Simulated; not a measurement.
# Cu2Al2O4, r2SCAN: a self-consistent calculation at fixed positions

Program: an electronic-structure code (development build), plane waves with its own PAW datasets. The cell matches entry 1531583 of the Crystallography Open Database, at 0.992 times its volume per atom.

## Input

Lengths are in Å, energies in eV and positions fractional. Keys for the starting density, mixing and convergence are left out.

```yaml
crystal:
  lattice:
    - [2.81176106, 0.0, 0.0]
    - [-1.40588053, 2.43506089, 0.0]
    - [0.0, 0.0, 11.24375273]
  atoms:
    - { symbol: Cu, position: [0.3333, 0.6667, 0.25] }
    - { symbol: Cu, position: [0.6666, 0.3333, 0.75] }
    - { symbol: Al, position: [0.0, 0.0, 0.0] }
    - { symbol: Al, position: [0.0, 0.0, 0.5] }
    - { symbol: O, position: [0.3333, 0.6667, 0.0843] }
    - { symbol: O, position: [0.6666, 0.3333, 0.5843] }
    - { symbol: O, position: [0.3333, 0.6667, 0.4157] }
    - { symbol: O, position: [0.6667, 0.3334, 0.9157] }
kpoints:
  mp_grid: { grid: [7, 7, 2], shift: [0.0, 0.0, 0.0] }
magnetization:
  spin_polarized: true
scf:
  occupations: { method: fermi_dirac }
hamiltonian:
  pseudopotentials: { kind: paw }
  xc: r2scan
basis:
  ecutwfc: 500
```

## Result

- Free energy: -16625.4794 eV per cell, -2078.1849 eV per atom (its zero depends on the PAW datasets)
- Energy extrapolated to zero smearing: -16625.4794 eV per cell
- Valence electrons: 68
- k-points at the start of the run: 50
- Spin: collinear, with every site's spin moment under 0.01 μB

Electrons near each atom are the smooth valence density's integral over a sphere (radii in Å: Cu 1.40, Al 1.40, O 0.95). The spheres may overlap, only waves up to 11 Å⁻¹ are summed, and the values aren't ionic charges.

| Atom | Electrons |
|---|---|
| Cu 1 | 18.93 |
| Cu 2 | 18.93 |
| Al 3 | 4.29 |
| Al 4 | 4.29 |
| O 5 | 5.93 |
| O 6 | 5.93 |
| O 7 | 5.93 |
| O 8 | 5.93 |

Long-wave Fourier components of the smooth valence density, as its integral over the cell times exp(-iG·r), in electrons:

| h k l | d, Å | Re | Im |
|---|---|---|---|
| 0 0 2 | 5.622 | -20.3 | 0.00 |
| 0 0 4 | 2.811 | 20.1 | 0.00 |
| 0 1 0 | 2.435 | -20.6 | 0.00 |
| 1 0 0 | 2.435 | -20.6 | -0.01 |
| 1 -1 0 | 2.435 | -20.6 | -0.01 |
| 0 1 1 | 2.380 | 28.9 | 0.00 |
| 0 1 -1 | 2.380 | -28.9 | 0.00 |
| 1 0 1 | 2.380 | -28.9 | -0.01 |
| 1 0 -1 | 2.380 | 28.9 | 0.01 |
| 1 -1 1 | 2.380 | 28.9 | 0.01 |
| 1 -1 -1 | 2.380 | -28.9 | -0.01 |
| 0 1 2 | 2.235 | 8.89 | 0.00 |
| 0 1 -2 | 2.235 | 8.89 | 0.00 |
| 1 0 2 | 2.235 | 8.90 | 0.01 |

This state isn't known to be the ground state.
